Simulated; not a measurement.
# Cr8W4, a composed functional: a self-consistent calculation at fixed positions

Program: an electronic-structure code (development build), plane waves with its own PAW datasets. The cell is a known structure type with other elements put in, at an estimated volume. It was generated, and needn't be a real material.

## Input

Lengths are in Å, energies in eV and positions fractional. Keys for the starting density, mixing and convergence are left out.

```yaml
crystal:
  lattice:
    - [4.989938, 0.0, 0.0]
    - [-2.494969, 4.321416, 0.0]
    - [0.0, 0.0, 8.099038]
  atoms:
    - { symbol: Cr, position: [0.833, 0.666, 0.25] }
    - { symbol: Cr, position: [0.167, 0.833, 0.75] }
    - { symbol: Cr, position: [0.334, 0.167, 0.25] }
    - { symbol: Cr, position: [0.167, 0.334, 0.75] }
    - { symbol: Cr, position: [0.833, 0.167, 0.25] }
    - { symbol: Cr, position: [0.666, 0.833, 0.75] }
    - { symbol: Cr, position: [0.0, 0.0, 0.0] }
    - { symbol: Cr, position: [0.0, 0.0, 0.5] }
    - { symbol: W, position: [0.3333, 0.6667, 0.0625] }
    - { symbol: W, position: [0.6666, 0.3333, 0.5625] }
    - { symbol: W, position: [0.3333, 0.6667, 0.4375] }
    - { symbol: W, position: [0.6667, 0.3334, 0.9375] }
kpoints:
  mp_grid: { grid: [4, 4, 3], shift: [0.0, 0.0, 0.0] }
magnetization:
  spin_polarized: false
scf:
  occupations: { method: fermi_dirac }
  lower_state_search: "off"
hamiltonian:
  pseudopotentials: { kind: paw }
  xc:
    exchange: { pbe: { weight: 1.0, kappa: 0.918, mu: 0.1171 } }
    correlation: pbesol
basis:
  ecutwfc: 420
```

## Result

- Free energy: -67766.1669 eV per cell, -5647.1806 eV per atom (its zero depends on the PAW datasets)
- Energy extrapolated to zero smearing: -67765.8392 eV per cell
- Valence electrons: 168
- k-points at the start of the run: 17
- Spin: not polarised

Electrons near each atom are the smooth valence density's integral over a sphere (radii in Å: Cr 1.40, W 1.40). The spheres may overlap, only waves up to 11 Å⁻¹ are summed, and the values aren't ionic charges.

| Atom | Electrons |
|---|---|
| Cr 1 | 13.77 |
| Cr 2 | 13.78 |
| Cr 3 | 13.77 |
| Cr 4 | 13.77 |
| Cr 5 | 13.78 |
| Cr 6 | 13.77 |
| Cr 7 | 13.79 |
| Cr 8 | 13.79 |
| W 9 | 12.18 |
| W 10 | 12.18 |
| W 11 | 12.18 |
| W 12 | 12.18 |

Long-wave Fourier components of the smooth valence density, as its integral over the cell times exp(-iG·r), in electrons:

| h k l | d, Å | Re | Im |
|---|---|---|---|
| 0 1 0 | 4.321 | 13.9 | 0.00 |
| 1 0 0 | 4.321 | 13.9 | 0.00 |
| 1 -1 0 | 4.321 | 13.9 | -0.01 |
| 0 0 2 | 4.050 | -17.1 | 0.00 |
| 0 1 1 | 3.813 | -6.58 | 0.00 |
| 0 1 -1 | 3.813 | 6.58 | 0.00 |
| 1 0 1 | 3.813 | 6.58 | 0.00 |
| 1 0 -1 | 3.813 | -6.58 | 0.00 |
| 1 -1 1 | 3.813 | -6.58 | 0.00 |
| 1 -1 -1 | 3.813 | 6.58 | 0.00 |
| 0 1 2 | 2.955 | -0.70 | 0.00 |
| 0 1 -2 | 2.955 | -0.70 | 0.00 |
| 1 0 2 | 2.955 | -0.70 | 0.00 |
| 1 0 -2 | 2.955 | -0.70 | 0.00 |

This state isn't known to be the ground state.
